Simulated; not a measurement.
# Pb4Cl4F4, revPBE: a self-consistent calculation at fixed positions

Program: an electronic-structure code (development build), plane waves with its own PAW datasets. The cell is a slab in vacuum. It was generated, and needn't be a real material.

## Input

Lengths are in Å, energies in eV and positions fractional. Keys for the starting density, mixing and convergence are left out.

```yaml
crystal:
  lattice:
    - [5.829726, 0.0, 0.0]
    - [-0.161547, 7.184738, 0.0]
    - [0.0, 0.0, 21.61576876]
  atoms:
    - { symbol: Pb, position: [0.11127, 0.206228, 0.46508023] }
    - { symbol: Pb, position: [0.64449, 0.241399, 0.59692581] }
    - { symbol: Pb, position: [0.647336, 0.786183, 0.46924171] }
    - { symbol: Pb, position: [0.117609, 0.791969, 0.60676856] }
    - { symbol: Cl, position: [0.158658, 0.660938, 0.47209369] }
    - { symbol: Cl, position: [0.707754, 0.682966, 0.60062507] }
    - { symbol: Cl, position: [0.626684, 0.388056, 0.46840729] }
    - { symbol: Cl, position: [0.112221, 0.330568, 0.60523136] }
    - { symbol: F, position: [0.392219, 0.991399, 0.39323145] }
    - { symbol: F, position: [0.893578, 0.015259, 0.53731937] }
    - { symbol: F, position: [0.859229, 0.995127, 0.39462491] }
    - { symbol: F, position: [0.345724, 0.991958, 0.55102099] }
kpoints:
  mp_grid: { grid: [3, 3, 1], shift: [0.5, 0.5, 0.0] }
magnetization:
  spin_polarized: false
scf:
  occupations: { method: fermi_dirac, width: 0.048 }
  lower_state_search: "off"
hamiltonian:
  pseudopotentials: { kind: paw }
  xc: revpbe
efield:
  axis: 3
  dipole_correction: true
  amplitude: 0.073
basis:
  ecutwfc: 420
```

## Result

- Free energy: -55243.6311 eV per cell, -4603.6359 eV per atom (its zero depends on the PAW datasets)
- Energy extrapolated to zero smearing: -55243.6270 eV per cell
- Valence electrons: 112
- k-points at the start of the run: 5
- Spin: not polarised

Electrons near each atom are the smooth valence density's integral over a sphere (radii in Å: Pb 1.40, Cl 1.28, F 0.96). The spheres may overlap, only waves up to 11 Å⁻¹ are summed, and the values aren't ionic charges.

| Atom | Electrons |
|---|---|
| Pb 1 | 11.68 |
| Pb 2 | 11.71 |
| Pb 3 | 11.73 |
| Pb 4 | 11.83 |
| Cl 5 | 6.16 |
| Cl 6 | 6.27 |
| Cl 7 | 6.16 |
| Cl 8 | 6.21 |
| F 9 | 6.58 |
| F 10 | 6.68 |
| F 11 | 6.60 |
| F 12 | 6.68 |

Long-wave Fourier components of the smooth valence density, as its integral over the cell times exp(-iG·r), in electrons:

| h k l | d, Å | Re | Im |
|---|---|---|---|
| 0 0 1 | 21.616 | -98.0 | 11.5 |
| 0 0 2 | 10.808 | 62.4 | -16.1 |
| 0 0 3 | 7.205 | -20.8 | 11.3 |
| 0 1 0 | 7.185 | 23.4 | 1.61 |
| 0 1 1 | 6.818 | -20.3 | -6.98 |
| 0 1 -1 | 6.818 | -20.1 | 4.56 |
| 0 1 2 | 5.983 | 11.6 | 7.83 |
| 0 1 -2 | 5.983 | 12.1 | -7.14 |
| 1 0 0 | 5.828 | 5.79 | 3.65 |
| 1 0 1 | 5.627 | -4.60 | 0.08 |
| 1 0 -1 | 5.627 | -4.87 | -6.83 |
| 0 0 4 | 5.404 | -10.7 | 0.16 |
| 1 0 2 | 5.130 | 2.21 | -2.29 |
| 1 0 -2 | 5.130 | 2.32 | 7.38 |

This state isn't known to be the ground state.
